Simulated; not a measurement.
# Re2Se8, r2SCAN: a self-consistent calculation at fixed positions

Program: an electronic-structure code (development build), plane waves with its own PAW datasets. The cell is a known structure type with other elements put in, at an estimated volume. It was generated, and needn't be a real material.

## Input

Lengths are in Å, energies in eV and positions fractional. Keys for the starting density, mixing and convergence are left out.

```yaml
crystal:
  lattice:
    - [5.98107531, 0.0, 0.0]
    - [0.0, 5.98107531, 0.0]
    - [0.0, 0.0, 6.2519406]
  atoms:
    - { symbol: Re, position: [0.0, 0.0, 0.2245], spin: 2.0 }
    - { symbol: Re, position: [0.0, 0.0, 0.7245], spin: 2.0 }
    - { symbol: Se, position: [0.144, 0.328, 0.0] }
    - { symbol: Se, position: [0.672, 0.144, 0.0] }
    - { symbol: Se, position: [0.856, 0.672, 0.0] }
    - { symbol: Se, position: [0.328, 0.856, 0.0] }
    - { symbol: Se, position: [0.856, 0.328, 0.5] }
    - { symbol: Se, position: [0.328, 0.144, 0.5] }
    - { symbol: Se, position: [0.144, 0.672, 0.5] }
    - { symbol: Se, position: [0.672, 0.856, 0.5] }
kpoints:
  mp_grid: { grid: [3, 3, 3], shift: [0.0, 0.0, 0.5] }
magnetization:
  spin_polarized: true
scf:
  occupations: { method: fermi_dirac }
hamiltonian:
  pseudopotentials: { kind: paw }
  xc: r2scan
basis:
  ecutwfc: 500
```

## Result

- Free energy: -65585.4104 eV per cell, -6558.5410 eV per atom (its zero depends on the PAW datasets)
- Energy extrapolated to zero smearing: -65585.3156 eV per cell
- Valence electrons: 158
- k-points at the start of the run: 6
- Spin: collinear, with every site's spin moment under 0.01 μB

Electrons near each atom are the smooth valence density's integral over a sphere (radii in Å: Re 1.40, Se 1.40). The spheres may overlap, only waves up to 11 Å⁻¹ are summed, and the values aren't ionic charges.

| Atom | Electrons |
|---|---|
| Re 1 | 13.56 |
| Re 2 | 13.56 |
| Se 3 | 14.95 |
| Se 4 | 14.95 |
| Se 5 | 14.95 |
| Se 6 | 14.95 |
| Se 7 | 14.95 |
| Se 8 | 14.95 |
| Se 9 | 14.95 |
| Se 10 | 14.95 |

Long-wave Fourier components of the smooth valence density, as its integral over the cell times exp(-iG·r), in electrons:

| h k l | d, Å | Re | Im |
|---|---|---|---|
| 0 1 0 | 5.981 | 33.6 | 0.00 |
| 1 0 0 | 5.981 | 33.6 | 0.00 |
| 1 1 0 | 4.229 | -8.28 | 0.00 |
| 1 -1 0 | 4.229 | -8.28 | 0.00 |
| 0 0 2 | 3.126 | 72.6 | -5.50 |
| 0 2 0 | 2.990 | -18.1 | 0.00 |
| 2 0 0 | 2.990 | -18.1 | 0.00 |
| 0 1 2 | 2.770 | -8.14 | -4.75 |
| 0 1 -2 | 2.770 | -8.14 | 4.75 |
| 1 0 2 | 2.770 | -8.14 | -4.75 |
| 1 0 -2 | 2.770 | -8.14 | 4.75 |
| 1 2 0 | 2.675 | 4.79 | 0.00 |
| 1 -2 0 | 2.675 | 4.79 | 0.00 |
| 2 1 0 | 2.675 | 4.79 | 0.00 |

This state isn't known to be the ground state.
